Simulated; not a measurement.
# B2Na6Se6, a composed functional: a self-consistent calculation at fixed positions

Program: an electronic-structure code (development build), plane waves with its own PAW datasets. The cell is a known structure type with other elements put in, then strained and with its atoms displaced. It was generated, and needn't be a real material.

## Input

Lengths are in Å, energies in eV and positions fractional. Keys for the starting density, mixing and convergence are left out.

```yaml
crystal:
  lattice:
    - [0.026458, 6.823549, -0.029288]
    - [6.087878, -3.388244, -0.012681]
    - [-1.96708, 3.43657, -7.725151]
  atoms:
    - { symbol: B, position: [0.904856, 0.738937, 0.737703] }
    - { symbol: B, position: [0.064501, 0.271861, 0.262006] }
    - { symbol: Na, position: [0.59889, 0.320769, 0.513246] }
    - { symbol: Na, position: [0.807586, 0.189516, 0.004959] }
    - { symbol: Na, position: [0.364085, 0.686882, 0.50672] }
    - { symbol: Na, position: [0.216504, 0.819268, 0.005722] }
    - { symbol: Se, position: [0.639578, 0.725381, 0.748074] }
    - { symbol: Se, position: [0.342714, 0.242405, 0.241127] }
    - { symbol: Na, position: [0.48659, 0.508224, 0.026491] }
    - { symbol: Na, position: [0.003692, 0.975878, 0.496238] }
    - { symbol: Se, position: [0.18011, 0.034962, 0.762618] }
    - { symbol: Se, position: [0.908771, 0.489337, 0.744472] }
    - { symbol: Se, position: [0.806667, 0.993722, 0.274436] }
    - { symbol: Se, position: [0.084324, 0.523368, 0.248405] }
kpoints:
  mp_grid: { grid: [3, 3, 3], shift: [0.0, 0.5, 0.0] }
magnetization:
  spin_polarized: false
scf:
  occupations: { method: fermi_dirac }
  lower_state_search: "off"
hamiltonian:
  pseudopotentials: { kind: paw }
  xc: { exchange: { rpw86: 0.18, slater: 0.82 }, correlation: lda }
basis:
  ecutwfc: 420
```

## Result

- Free energy: -41626.1142 eV per cell, -2973.2939 eV per atom (its zero depends on the PAW datasets)
- Energy extrapolated to zero smearing: -41626.1141 eV per cell
- Valence electrons: 156
- k-points at the start of the run: 14
- Spin: not polarised

Electrons near each atom are the smooth valence density's integral over a sphere (radii in Å: B 1.15, Na 1.40, Se 1.40). The spheres may overlap, only waves up to 11 Å⁻¹ are summed, and the values aren't ionic charges.

| Atom | Electrons |
|---|---|
| B 1 | 3.63 |
| B 2 | 3.48 |
| Na 3 | 8.29 |
| Na 4 | 8.23 |
| Na 5 | 8.25 |
| Na 6 | 8.25 |
| Se 7 | 15.50 |
| Se 8 | 15.29 |
| Na 9 | 8.34 |
| Na 10 | 8.30 |
| Se 11 | 15.16 |
| Se 12 | 15.39 |
| Se 13 | 15.27 |
| Se 14 | 15.46 |

Long-wave Fourier components of the smooth valence density, as its integral over the cell times exp(-iG·r), in electrons:

| h k l | d, Å | Re | Im |
|---|---|---|---|
| 0 0 1 | 7.719 | -1.34 | -0.90 |
| 0 1 0 | 5.916 | -2.38 | -0.03 |
| 1 0 0 | 5.767 | 15.3 | -2.16 |
| 1 -1 1 | 5.753 | 18.8 | 4.48 |
| 0 1 -1 | 5.372 | 21.9 | 0.15 |
| 1 0 1 | 5.338 | -14.7 | -4.06 |
| 1 -1 0 | 5.278 | 12.5 | -1.01 |
| 0 1 1 | 4.223 | -26.6 | -4.52 |
| 1 -1 2 | 4.148 | -17.7 | 2.02 |
| 1 0 -1 | 4.131 | 12.0 | -2.97 |
| 0 0 2 | 3.860 | -35.4 | -1.92 |
| 1 0 2 | 3.684 | -26.6 | 3.66 |
| 0 1 -2 | 3.669 | 3.44 | -7.03 |
| 1 -1 -1 | 3.648 | -27.4 | -2.68 |

This state isn't known to be the ground state.
